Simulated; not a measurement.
# Rh4Te4, PBE: a self-consistent calculation at fixed positions

Program: an electronic-structure code (development build), plane waves with its own PAW datasets. The cell is strained, with displaced atoms. It was generated, and needn't be a real material.

## Input

Lengths are in Å, energies in eV and positions fractional. Keys for the starting density, mixing and convergence are left out.

```yaml
crystal:
  lattice:
    - [6.018761, 3.522909, -0.278635]
    - [-1.995119, 3.503623, 0.061872]
    - [1.770309, 3.475174, 5.697358]
  atoms:
    - { symbol: Rh, position: [0.022021, 0.000796, 0.004078] }
    - { symbol: Rh, position: [0.483226, 0.466952, 0.031237] }
    - { symbol: Rh, position: [0.266987, 0.322867, 0.481112] }
    - { symbol: Rh, position: [0.765897, 0.872754, 0.482598] }
    - { symbol: Te, position: [0.994826, 0.363171, 0.289409] }
    - { symbol: Te, position: [0.533553, 0.840289, 0.260927] }
    - { symbol: Te, position: [0.460194, 0.062328, 0.732944] }
    - { symbol: Te, position: [0.952083, 0.601026, 0.777224] }
kpoints:
  mp_grid: { grid: [3, 5, 3], shift: [0.0, 0.5, 0.5] }
magnetization:
  spin_polarized: false
scf:
  occupations: { method: fermi_dirac }
  lower_state_search: "off"
hamiltonian:
  pseudopotentials: { kind: paw }
  xc: pbe
basis:
  ecutwfc: 420
```

## Result

- Free energy: -53531.0332 eV per cell, -6691.3792 eV per atom (its zero depends on the PAW datasets)
- Energy extrapolated to zero smearing: -53530.9403 eV per cell
- Valence electrons: 132
- k-points at the start of the run: 23
- Spin: not polarised

Electrons near each atom are the smooth valence density's integral over a sphere (radii in Å: Rh 1.40, Te 1.40). The spheres may overlap, only waves up to 11 Å⁻¹ are summed, and the values aren't ionic charges.

| Atom | Electrons |
|---|---|
| Rh 1 | 16.35 |
| Rh 2 | 16.29 |
| Rh 3 | 16.49 |
| Rh 4 | 16.84 |
| Te 5 | 14.51 |
| Te 6 | 14.28 |
| Te 7 | 14.29 |
| Te 8 | 14.11 |

Long-wave Fourier components of the smooth valence density, as its integral over the cell times exp(-iG·r), in electrons:

| h k l | d, Å | Re | Im |
|---|---|---|---|
| 1 0 0 | 6.184 | -0.07 | 0.32 |
| 0 0 1 | 5.790 | -3.44 | -6.50 |
| 1 0 1 | 5.765 | 3.62 | -0.54 |
| 0 1 1 | 3.844 | -5.97 | 6.96 |
| 0 1 0 | 3.770 | 3.55 | -1.66 |
| 1 1 1 | 3.508 | 24.5 | -17.7 |
| 1 0 -1 | 3.495 | -0.43 | -4.21 |
| 2 0 1 | 3.478 | 30.0 | -7.05 |
| 1 -1 0 | 3.467 | 18.9 | 11.6 |
| 1 0 2 | 3.267 | -0.19 | 7.10 |
| 2 0 0 | 3.092 | 34.3 | 10.6 |
| 1 -1 -1 | 3.065 | -25.3 | -8.00 |
| 1 1 0 | 3.018 | -25.6 | 6.42 |
| 1 1 2 | 2.983 | 35.0 | 11.2 |

This state isn't known to be the ground state.
